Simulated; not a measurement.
# Ca4Bi2, PBE: a self-consistent calculation at fixed positions

Program: an electronic-structure code (development build), plane waves with its own PAW datasets. The cell is strained, with displaced atoms. It was generated, and needn't be a real material.

## Input

Lengths are in Å, energies in eV and positions fractional. Keys for the starting density, mixing and convergence are left out.

```yaml
crystal:
  lattice:
    - [0.006538, 4.708895, 0.018714]
    - [4.83044, 0.006538, 0.019226]
    - [2.384802, 2.324927, -8.301758]
  atoms:
    - { symbol: Ca, position: [0.487099, 0.981996, 0.003272] }
    - { symbol: Ca, position: [0.988829, 0.511258, 0.009532] }
    - { symbol: Ca, position: [0.354547, 0.323613, 0.312992] }
    - { symbol: Ca, position: [0.684829, 0.645138, 0.68132] }
    - { symbol: Bi, position: [0.088878, 0.106268, 0.734103] }
    - { symbol: Bi, position: [0.834186, 0.823614, 0.280123] }
kpoints:
  mp_grid: { grid: [4, 4, 2], shift: [0.0, 0.0, 0.0] }
magnetization:
  spin_polarized: false
scf:
  occupations: { method: fermi_dirac }
  lower_state_search: "off"
hamiltonian:
  pseudopotentials: { kind: paw }
  xc: pbe
basis:
  ecutwfc: 420
```

## Result

- Free energy: -32064.5739 eV per cell, -5344.0956 eV per atom (its zero depends on the PAW datasets)
- Energy extrapolated to zero smearing: -32064.5538 eV per cell
- Valence electrons: 70
- k-points at the start of the run: 20
- Spin: not polarised

Electrons near each atom are the smooth valence density's integral over a sphere (radii in Å: Ca 1.40, Bi 1.40). The spheres may overlap, only waves up to 11 Å⁻¹ are summed, and the values aren't ionic charges.

| Atom | Electrons |
|---|---|
| Ca 1 | 8.52 |
| Ca 2 | 8.52 |
| Ca 3 | 8.40 |
| Ca 4 | 8.40 |
| Bi 5 | 13.03 |
| Bi 6 | 13.03 |

Long-wave Fourier components of the smooth valence density, as its integral over the cell times exp(-iG·r), in electrons:

| h k l | d, Å | Re | Im |
|---|---|---|---|
| 0 0 1 | 8.320 | 6.93 | -0.67 |
| 0 1 0 | 4.649 | 5.96 | 3.73 |
| 0 1 1 | 4.629 | 6.72 | 3.39 |
| 1 0 0 | 4.540 | 7.61 | 4.59 |
| 1 0 1 | 4.521 | 4.70 | 3.22 |
| 0 0 2 | 4.160 | -15.6 | 0.33 |
| 0 1 -1 | 3.657 | -3.43 | -2.40 |
| 0 1 2 | 3.628 | -3.18 | 1.31 |
| 1 0 -1 | 3.604 | -2.35 | -5.99 |
| 1 0 2 | 3.576 | -4.03 | -4.16 |
| 1 1 1 | 3.376 | 16.5 | 6.49 |
| 1 -1 0 | 3.367 | 17.6 | -2.97 |
| 1 1 0 | 3.141 | -18.4 | -1.81 |
| 1 -1 -1 | 3.121 | -17.0 | 0.01 |

This state isn't known to be the ground state.
